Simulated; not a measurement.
# Gd2In2Au4, PBE: a self-consistent calculation at fixed positions

Program: an electronic-structure code (development build), plane waves with its own PAW datasets. The cell is strained, with displaced atoms. It was generated, and needn't be a real material.

## Input

Lengths are in Å, energies in eV and positions fractional. Keys for the starting density, mixing and convergence are left out.

```yaml
crystal:
  lattice:
    - [-7.080167, 3.476064, 3.551372]
    - [3.523674, -0.002274, 3.520827]
    - [3.551997, 3.530489, -0.030597]
  atoms:
    - { symbol: Gd, position: [0.267423, 0.736792, 0.783139] }
    - { symbol: Gd, position: [0.765417, 0.195766, 0.255121] }
    - { symbol: In, position: [0.052676, 0.961188, 0.076327] }
    - { symbol: In, position: [0.476178, 0.436761, 0.540695] }
    - { symbol: Au, position: [0.164782, 0.307412, 0.447388] }
    - { symbol: Au, position: [0.579573, 0.871989, 0.93678] }
    - { symbol: Au, position: [0.409895, 0.22362, 0.118869] }
    - { symbol: Au, position: [0.862835, 0.50055, 0.727068] }
kpoints:
  mp_grid: { grid: [3, 4, 4], shift: [0.5, 0.0, 0.5] }
magnetization:
  spin_polarized: false
scf:
  occupations: { method: fermi_dirac }
  lower_state_search: "off"
hamiltonian:
  pseudopotentials: { kind: paw }
  xc: pbe
basis:
  ecutwfc: 420
```

## Result

- Free energy: -82446.1453 eV per cell, -10305.7682 eV per atom (its zero depends on the PAW datasets)
- Energy extrapolated to zero smearing: -82445.2711 eV per cell
- Valence electrons: 138
- k-points at the start of the run: 24
- Spin: not polarised

Electrons near each atom are the smooth valence density's integral over a sphere (radii in Å: Gd 1.40, In 1.40, Au 1.40). The spheres may overlap, only waves up to 11 Å⁻¹ are summed, and the values aren't ionic charges.

| Atom | Electrons |
|---|---|
| Gd 1 | 16.11 |
| Gd 2 | 15.97 |
| In 3 | 11.42 |
| In 4 | 11.68 |
| Au 5 | 17.99 |
| Au 6 | 18.01 |
| Au 7 | 18.01 |
| Au 8 | 17.87 |

Long-wave Fourier components of the smooth valence density, as its integral over the cell times exp(-iG·r), in electrons:

| h k l | d, Å | Re | Im |
|---|---|---|---|
| 1 0 0 | 8.133 | -10.6 | -8.42 |
| 0 0 1 | 4.268 | 9.97 | 3.29 |
| 1 -1 -1 | 4.261 | -12.4 | 11.9 |
| 0 1 0 | 4.260 | -3.50 | -18.4 |
| 1 0 -1 | 4.111 | -14.2 | 5.30 |
| 1 -1 0 | 4.067 | -6.10 | 1.49 |
| 2 0 0 | 4.067 | -4.26 | 4.87 |
| 0 1 1 | 4.064 | -7.13 | -1.69 |
| 2 -1 -1 | 3.539 | -7.54 | -15.9 |
| 1 1 0 | 3.536 | -3.96 | -0.21 |
| 1 0 1 | 3.517 | -10.1 | 7.15 |
| 2 0 -1 | 3.267 | 19.6 | 2.69 |
| 2 -1 0 | 3.227 | -4.21 | -23.6 |
| 1 1 1 | 3.223 | 16.1 | -2.91 |

This state isn't known to be the ground state.
